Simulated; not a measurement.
# TaF3, r2SCAN: a self-consistent calculation at fixed positions

Program: an electronic-structure code (development build), plane waves with its own PAW datasets. The system is an isolated atom, molecule or cluster in a periodic box.

## Input

Lengths are in Å, energies in eV and positions fractional. Keys for the starting density, mixing and convergence are left out.

```yaml
crystal:
  lattice:
    - [13.220296, 0.0, 0.0]
    - [0.0, 13.220296, 0.0]
    - [0.0, 0.0, 13.220296]
  atoms:
    - { symbol: Ta, position: [0.5, 0.5, 0.5], spin: 1.0 }
    - { symbol: F, position: [0.648699693, 0.5, 0.561088334] }
    - { symbol: F, position: [0.425650153, 0.628777712, 0.561088334] }
    - { symbol: F, position: [0.425650153, 0.371222288, 0.561088334] }
kpoints:
  mp_grid: { grid: [1, 1, 1], shift: [0.0, 0.0, 0.0] }
magnetization:
  spin_polarized: true
scf:
  occupations: { method: fermi_dirac, width: 0.0752 }
hamiltonian:
  pseudopotentials: { kind: paw }
  xc: r2scan
basis:
  ecutwfc: 500
total_charge: 1
```

## Result

- Free energy: -12363.7738 eV per cell, -3090.9434 eV per atom (its zero depends on the PAW datasets)
- Energy extrapolated to zero smearing: -12363.7738 eV per cell
- Valence electrons: 33
- k-points at the start of the run: 1
- Spin: collinear
- Total spin moment of the cell: about 1.0 μB

Electrons near each atom are the smooth valence density's integral over a sphere (radii in Å: Ta 1.40, F 0.96). The spheres may overlap, only waves up to 11 Å⁻¹ are summed, and the values aren't ionic charges. The spin moments are the program's own, from other spheres that don't overlap.

| Atom | Electrons | Spin moment, μB |
|---|---|---|
| Ta 1 | 10.44 | 0.44 |
| F 2 | 6.56 | -0.02 |
| F 3 | 6.56 | -0.02 |
| F 4 | 6.56 | -0.02 |

Long-wave Fourier components of the smooth valence density, as its integral over the cell times exp(-iG·r), in electrons:

| h k l | d, Å | Re | Im |
|---|---|---|---|
| 0 0 1 | 13.220 | -30.7 | 8.03 |
| 0 1 0 | 13.220 | -27.9 | 0.00 |
| 1 0 0 | 13.220 | -27.9 | -0.68 |
| 0 1 1 | 9.348 | 26.1 | -6.30 |
| 0 1 -1 | 9.348 | 26.1 | 6.30 |
| 1 0 1 | 9.348 | 26.3 | -5.67 |
| 1 0 -1 | 9.348 | 25.8 | 6.92 |
| 1 1 0 | 9.348 | 23.5 | -1.27 |
| 1 -1 0 | 9.348 | 23.5 | -1.27 |
| 1 1 1 | 7.633 | -21.5 | 5.94 |
| 1 1 -1 | 7.633 | -22.5 | -3.62 |
| 1 -1 1 | 7.633 | -21.5 | 5.94 |
| 1 -1 -1 | 7.633 | -22.5 | -3.62 |
| 0 0 2 | 6.610 | 24.6 | -14.2 |

This state isn't known to be the ground state.
